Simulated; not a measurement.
# Sb4Se4, PBE: a self-consistent calculation at fixed positions

Program: an electronic-structure code (development build), plane waves with its own PAW datasets. The cell is a known structure type with other elements put in, then strained and with its atoms displaced. It was generated, and needn't be a real material.

## Input

Lengths are in Å, energies in eV and positions fractional. Keys for the starting density, mixing and convergence are left out.

```yaml
crystal:
  lattice:
    - [-4.079698, 4.18171, 3.608689]
    - [3.92138, -4.077892, 3.308358]
    - [4.117033, 4.115228, -3.489744]
  atoms:
    - { symbol: Sb, position: [0.201366, 0.263983, 0.956877] }
    - { symbol: Sb, position: [0.808697, 0.768347, 0.99724] }
    - { symbol: Sb, position: [0.747651, 0.254924, 0.509427] }
    - { symbol: Sb, position: [0.211697, 0.694362, 0.497263] }
    - { symbol: Se, position: [0.73399, 0.285027, 0.917091] }
    - { symbol: Se, position: [0.191029, 0.336055, 0.562188] }
    - { symbol: Se, position: [0.274655, 0.831498, 0.189591] }
    - { symbol: Se, position: [0.81762, 0.709983, 0.48345] }
kpoints:
  mp_grid: { grid: [4, 4, 3], shift: [0.0, 0.0, 0.0] }
magnetization:
  spin_polarized: false
scf:
  occupations: { method: methfessel_paxton, width: 0.0465 }
  lower_state_search: "off"
hamiltonian:
  pseudopotentials: { kind: paw }
  xc: pbe
basis:
  ecutwfc: 420
```

## Result

- Free energy: -47811.8050 eV per cell, -5976.4756 eV per atom (its zero depends on the PAW datasets)
- Energy extrapolated to zero smearing: -47811.8048 eV per cell
- Valence electrons: 124
- k-points at the start of the run: 26
- Spin: not polarised

Electrons near each atom are the smooth valence density's integral over a sphere (radii in Å: Sb 1.40, Se 1.40). The spheres may overlap, only waves up to 11 Å⁻¹ are summed, and the values aren't ionic charges.

| Atom | Electrons |
|---|---|
| Sb 1 | 12.83 |
| Sb 2 | 12.84 |
| Sb 3 | 12.97 |
| Sb 4 | 13.12 |
| Se 5 | 14.83 |
| Se 6 | 15.04 |
| Se 7 | 14.99 |
| Se 8 | 14.81 |

Long-wave Fourier components of the smooth valence density, as its integral over the cell times exp(-iG·r), in electrons:

| h k l | d, Å | Re | Im |
|---|---|---|---|
| 0 0 1 | 5.799 | -10.0 | 1.94 |
| 1 -1 0 | 5.741 | -8.19 | -4.65 |
| 1 0 0 | 5.388 | 18.1 | -0.14 |
| 1 0 -1 | 5.360 | 4.25 | 2.56 |
| 0 1 -1 | 5.233 | -13.0 | 1.85 |
| 0 1 0 | 5.124 | -10.9 | -0.62 |
| 1 -1 1 | 4.147 | 2.03 | 3.51 |
| 1 -1 -1 | 4.016 | 17.3 | -15.1 |
| 1 1 -1 | 3.455 | 6.24 | -2.29 |
| 2 -1 0 | 3.306 | 34.7 | 3.21 |
| 1 0 1 | 3.269 | -15.6 | 7.98 |
| 2 -1 -1 | 3.266 | -25.0 | -15.7 |
| 0 1 -2 | 3.255 | -25.9 | -5.34 |
| 1 0 -2 | 3.251 | 37.7 | 17.8 |

This state isn't known to be the ground state.
